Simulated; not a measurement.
# NaBiCs2Cl6, PBE: a self-consistent calculation at fixed positions

Program: an electronic-structure code (development build), plane waves with its own PAW datasets. The cell matches entry 4002957 of the Crystallography Open Database, at 0.994 times its volume per atom.

## Input

Lengths are in Å, energies in eV and positions fractional. Keys for the starting density, mixing and convergence are left out.

```yaml
crystal:
  lattice:
    - [0.0, 5.410768, 5.410768]
    - [5.410768, 0.0, 5.410768]
    - [5.410768, 5.410768, 0.0]
  atoms:
    - { symbol: Na, position: [0.0, 0.0, 0.0] }
    - { symbol: Bi, position: [0.5, 0.5, 0.5] }
    - { symbol: Cs, position: [0.25, 0.25, 0.25] }
    - { symbol: Cs, position: [0.75, 0.75, 0.75] }
    - { symbol: Cl, position: [0.7477, 0.2523, 0.2523] }
    - { symbol: Cl, position: [0.2523, 0.7477, 0.2523] }
    - { symbol: Cl, position: [0.2523, 0.7477, 0.7477] }
    - { symbol: Cl, position: [0.7477, 0.2523, 0.7477] }
    - { symbol: Cl, position: [0.2523, 0.2523, 0.7477] }
    - { symbol: Cl, position: [0.7477, 0.7477, 0.2523] }
kpoints:
  mp_grid: { grid: [3, 3, 3], shift: [0.0, 0.0, 0.0] }
magnetization:
  spin_polarized: false
scf:
  occupations: { method: fermi_dirac, width: 0.0172 }
  lower_state_search: "off"
hamiltonian:
  pseudopotentials: { kind: paw }
  xc: pbe
basis:
  ecutwfc: 420
```

## Result

- Free energy: -31717.6791 eV per cell, -3171.7679 eV per atom (its zero depends on the PAW datasets)
- Energy extrapolated to zero smearing: -31717.6791 eV per cell
- Valence electrons: 84
- k-points at the start of the run: 4
- Spin: not polarised

Electrons near each atom are the smooth valence density's integral over a sphere (radii in Å: Na 1.40, Bi 1.40, Cs 1.40, Cl 1.28). The spheres may overlap, only waves up to 11 Å⁻¹ are summed, and the values aren't ionic charges.

| Atom | Electrons |
|---|---|
| Na 1 | 8.30 |
| Bi 2 | 12.59 |
| Cs 3 | 6.67 |
| Cs 4 | 6.67 |
| Cl 5 | 6.22 |
| Cl 6 | 6.22 |
| Cl 7 | 6.22 |
| Cl 8 | 6.22 |
| Cl 9 | 6.22 |
| Cl 10 | 6.22 |

Long-wave Fourier components of the smooth valence density, as its integral over the cell times exp(-iG·r), in electrons:

| h k l | d, Å | Re | Im |
|---|---|---|---|
| 0 0 1 | 6.248 | -4.80 | 0.00 |
| 0 1 0 | 6.248 | -4.80 | 0.00 |
| 1 0 0 | 6.248 | -4.80 | 0.00 |
| 1 1 1 | 6.248 | -4.80 | 0.00 |
| 0 1 1 | 5.411 | 18.9 | 0.00 |
| 1 0 1 | 5.411 | 18.9 | 0.00 |
| 1 1 0 | 5.411 | 18.9 | 0.00 |
| 0 1 -1 | 3.826 | 16.3 | 0.00 |
| 1 0 -1 | 3.826 | 16.3 | 0.00 |
| 1 1 2 | 3.826 | 16.3 | 0.00 |
| 1 2 1 | 3.826 | 16.3 | 0.00 |
| 1 -1 0 | 3.826 | 16.3 | 0.00 |
| 2 1 1 | 3.826 | 16.3 | 0.00 |
| 0 1 2 | 3.263 | -1.50 | 0.00 |

This state isn't known to be the ground state.
